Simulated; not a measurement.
# C2ZnN2Se2Mn2V2As2, r2SCAN: a self-consistent calculation at fixed positions

Program: an electronic-structure code (development build), plane waves with its own PAW datasets. The cell is a stack of two films. It was generated, and needn't be a real material.

## Input

Lengths are in Å, energies in eV and positions fractional. Keys for the starting density, mixing and convergence are left out.

```yaml
crystal:
  lattice:
    - [3.785647, -0.099331, -0.053579]
    - [0.165294, -6.555764, -0.015856]
    - [-0.135482, 0.024095, 9.3242]
  atoms:
    - { symbol: C, position: [0.75019, 0.605779, 0.357291] }
    - { symbol: C, position: [0.273884, 0.06875, 0.355614] }
    - { symbol: Zn, position: [0.748365, 0.786208, 0.073557] }
    - { symbol: "N", position: [0.743664, 0.705346, 0.482183] }
    - { symbol: "N", position: [0.239703, 0.978538, 0.220487] }
    - { symbol: Se, position: [0.743383, 0.519805, 0.206247] }
    - { symbol: Se, position: [0.222935, 0.168721, 0.505179] }
    - { symbol: Mn, position: [0.151404, 0.307366, 0.873517] }
    - { symbol: Mn, position: [0.664413, 0.609384, 0.690758] }
    - { symbol: V, position: [0.159893, 0.961796, 0.678981] }
    - { symbol: V, position: [0.652926, 0.953332, 0.870615] }
    - { symbol: As, position: [0.157664, 0.689362, 0.874173] }
    - { symbol: As, position: [0.648525, 0.212308, 0.677431] }
kpoints:
  mp_grid: { grid: [5, 3, 2], shift: [0.5, 0.5, 0.5] }
magnetization:
  spin_polarized: false
scf:
  occupations: { method: fermi_dirac }
  lower_state_search: "off"
hamiltonian:
  pseudopotentials: { kind: paw }
  xc: r2scan
basis:
  ecutwfc: 500
```

## Result

- Free energy: -38909.9133 eV per cell, -2993.0703 eV per atom (its zero depends on the PAW datasets)
- Energy extrapolated to zero smearing: -38909.6948 eV per cell
- Valence electrons: 148
- k-points at the start of the run: 15
- Spin: not polarised

Electrons near each atom are the smooth valence density's integral over a sphere (radii in Å: C 1.06, Zn 1.40, N 1.02, Se 1.40, Mn 1.40, V 1.40, As 1.40). The spheres may overlap, only waves up to 11 Å⁻¹ are summed, and the values aren't ionic charges.

| Atom | Electrons |
|---|---|
| C 1 | 4.79 |
| C 2 | 4.53 |
| Zn 3 | 11.66 |
| N 4 | 5.00 |
| N 5 | 4.77 |
| Se 6 | 16.05 |
| Se 7 | 16.31 |
| Mn 8 | 14.12 |
| Mn 9 | 14.32 |
| V 10 | 12.61 |
| V 11 | 12.39 |
| As 12 | 14.36 |
| As 13 | 14.52 |

Long-wave Fourier components of the smooth valence density, as its integral over the cell times exp(-iG·r), in electrons:

| h k l | d, Å | Re | Im |
|---|---|---|---|
| 0 0 1 | 9.321 | 2.38 | 36.1 |
| 0 1 0 | 6.549 | 4.14 | 7.00 |
| 0 1 -1 | 5.369 | -15.4 | 8.81 |
| 0 1 1 | 5.349 | -0.94 | 32.4 |
| 0 0 2 | 4.661 | -18.0 | -1.29 |
| 0 1 -2 | 3.804 | 9.93 | -3.95 |
| 0 1 2 | 3.790 | 13.2 | -2.91 |
| 1 0 0 | 3.781 | 1.09 | 9.47 |
| 1 0 -1 | 3.539 | -4.01 | 7.81 |
| 1 0 1 | 3.469 | 16.4 | 5.79 |
| 1 1 0 | 3.350 | -24.1 | -23.0 |
| 0 2 0 | 3.275 | -8.09 | -20.7 |
| 1 -1 0 | 3.204 | 22.7 | -22.1 |
| 1 1 -1 | 3.180 | 9.35 | 11.1 |

This state isn't known to be the ground state.
